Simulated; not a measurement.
# Si2Mo2PrC, PBE: a self-consistent calculation at fixed positions

Program: an electronic-structure code (development build), plane waves with its own PAW datasets. The cell matches entry 8102954 of the Crystallography Open Database, at 1.012 times its volume per atom.

## Input

Lengths are in Å, energies in eV and positions fractional. Keys for the starting density, mixing and convergence are left out.

```yaml
crystal:
  lattice:
    - [4.230986, 0.0, 0.0]
    - [0.0, 4.230986, 0.0]
    - [0.0, 0.0, 5.431233]
  atoms:
    - { symbol: Si, position: [0.5, 0.5, 0.2788] }
    - { symbol: Si, position: [0.5, 0.5, 0.7212] }
    - { symbol: Mo, position: [0.0, 0.5, 0.0] }
    - { symbol: Mo, position: [0.5, 0.0, 0.0] }
    - { symbol: Pr, position: [0.0, 0.0, 0.5] }
    - { symbol: C, position: [0.0, 0.0, 0.0] }
kpoints:
  mp_grid: { grid: [4, 4, 4], shift: [0.0, 0.0, 0.5] }
magnetization:
  spin_polarized: false
scf:
  occupations: { method: fermi_dirac }
  lower_state_search: "off"
hamiltonian:
  pseudopotentials: { kind: paw }
  xc: pbe
basis:
  ecutwfc: 420
```

## Result

- Free energy: -18371.8445 eV per cell, -3061.9741 eV per atom (its zero depends on the PAW datasets)
- Energy extrapolated to zero smearing: -18371.6444 eV per cell
- Valence electrons: 53
- k-points at the start of the run: 12
- Spin: not polarised

Electrons near each atom are the smooth valence density's integral over a sphere (radii in Å: Si 1.40, Mo 1.40, Pr 1.40, C 1.06). The spheres may overlap, only waves up to 11 Å⁻¹ are summed, and the values aren't ionic charges.

| Atom | Electrons |
|---|---|
| Si 1 | 3.62 |
| Si 2 | 3.62 |
| Mo 3 | 12.95 |
| Mo 4 | 12.95 |
| Pr 5 | 10.42 |
| C 6 | 3.95 |

Long-wave Fourier components of the smooth valence density, as its integral over the cell times exp(-iG·r), in electrons:

| h k l | d, Å | Re | Im |
|---|---|---|---|
| 0 0 1 | 5.431 | 15.7 | 0.00 |
| 0 1 0 | 4.231 | 6.98 | 0.00 |
| 1 0 0 | 4.231 | 6.98 | 0.00 |
| 0 1 1 | 3.338 | -3.34 | 0.00 |
| 0 1 -1 | 3.338 | -3.34 | 0.00 |
| 1 0 1 | 3.338 | -3.34 | 0.00 |
| 1 0 -1 | 3.338 | -3.34 | 0.00 |
| 1 1 0 | 2.992 | -5.37 | 0.00 |
| 1 -1 0 | 2.992 | -5.37 | 0.00 |
| 0 0 2 | 2.716 | 19.1 | 0.00 |
| 1 1 1 | 2.620 | -15.8 | 0.00 |
| 1 1 -1 | 2.620 | -15.8 | 0.00 |
| 1 -1 1 | 2.620 | -15.8 | 0.00 |
| 1 -1 -1 | 2.620 | -15.8 | 0.00 |

This state isn't known to be the ground state.
